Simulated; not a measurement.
# Ce2Au4In2, PBE: a self-consistent calculation at fixed positions

Program: an electronic-structure code (development build), plane waves with its own PAW datasets. The cell is strained, with displaced atoms. It was generated, and needn't be a real material.

## Input

Lengths are in Å, energies in eV and positions fractional. Keys for the starting density, mixing and convergence are left out.

```yaml
crystal:
  lattice:
    - [-3.574282, 0.008096, 3.591849]
    - [3.565338, 0.023668, 3.582905]
    - [0.015572, 7.195095, 0.031764]
  atoms:
    - { symbol: Ce, position: [0.012197, 0.059305, 0.02665] }
    - { symbol: Ce, position: [0.451329, 0.522677, 0.516765] }
    - { symbol: Au, position: [0.034399, 0.454839, 0.305846] }
    - { symbol: Au, position: [0.454723, 0.024615, 0.766561] }
    - { symbol: Au, position: [0.982013, 0.476026, 0.753496] }
    - { symbol: Au, position: [0.538325, 0.006801, 0.226747] }
    - { symbol: In, position: [0.022992, 0.000739, 0.497415] }
    - { symbol: In, position: [0.499867, 0.495346, 0.969968] }
kpoints:
  mp_grid: { grid: [4, 4, 3], shift: [0.5, 0.5, 0.5] }
magnetization:
  spin_polarized: false
scf:
  occupations: { method: cold, width: 0.118 }
  lower_state_search: "off"
hamiltonian:
  pseudopotentials: { kind: paw }
  xc: pbe
basis:
  ecutwfc: 420
```

## Result

- Free energy: -76947.8028 eV per cell, -9618.4753 eV per atom (its zero depends on the PAW datasets)
- Energy extrapolated to zero smearing: -76947.7928 eV per cell
- Valence electrons: 126
- k-points at the start of the run: 24
- Spin: not polarised

Electrons near each atom are the smooth valence density's integral over a sphere (radii in Å: Ce 1.40, Au 1.40, In 1.40). The spheres may overlap, only waves up to 11 Å⁻¹ are summed, and the values aren't ionic charges.

| Atom | Electrons |
|---|---|
| Ce 1 | 9.40 |
| Ce 2 | 9.41 |
| Au 3 | 17.98 |
| Au 4 | 17.89 |
| Au 5 | 17.90 |
| Au 6 | 17.86 |
| In 7 | 11.49 |
| In 8 | 11.45 |

Long-wave Fourier components of the smooth valence density, as its integral over the cell times exp(-iG·r), in electrons:

| h k l | d, Å | Re | Im |
|---|---|---|---|
| 0 0 1 | 7.195 | -1.54 | 2.53 |
| 1 0 0 | 5.067 | 0.85 | -6.96 |
| 0 1 0 | 5.054 | 0.13 | -12.1 |
| 0 1 1 | 4.154 | 2.03 | -7.88 |
| 1 0 1 | 4.149 | -10.3 | 1.57 |
| 1 0 -1 | 4.137 | -16.4 | 6.72 |
| 0 1 -1 | 4.118 | 2.99 | 2.40 |
| 0 0 2 | 3.597 | -21.6 | 8.43 |
| 1 1 0 | 3.587 | -24.2 | -5.03 |
| 1 -1 0 | 3.570 | -22.3 | 6.77 |
| 1 1 1 | 3.222 | 7.44 | -0.73 |
| 1 -1 -1 | 3.203 | -12.2 | -1.76 |
| 1 1 -1 | 3.199 | -6.55 | -1.38 |
| 1 -1 1 | 3.192 | 13.5 | -2.32 |

This state isn't known to be the ground state.
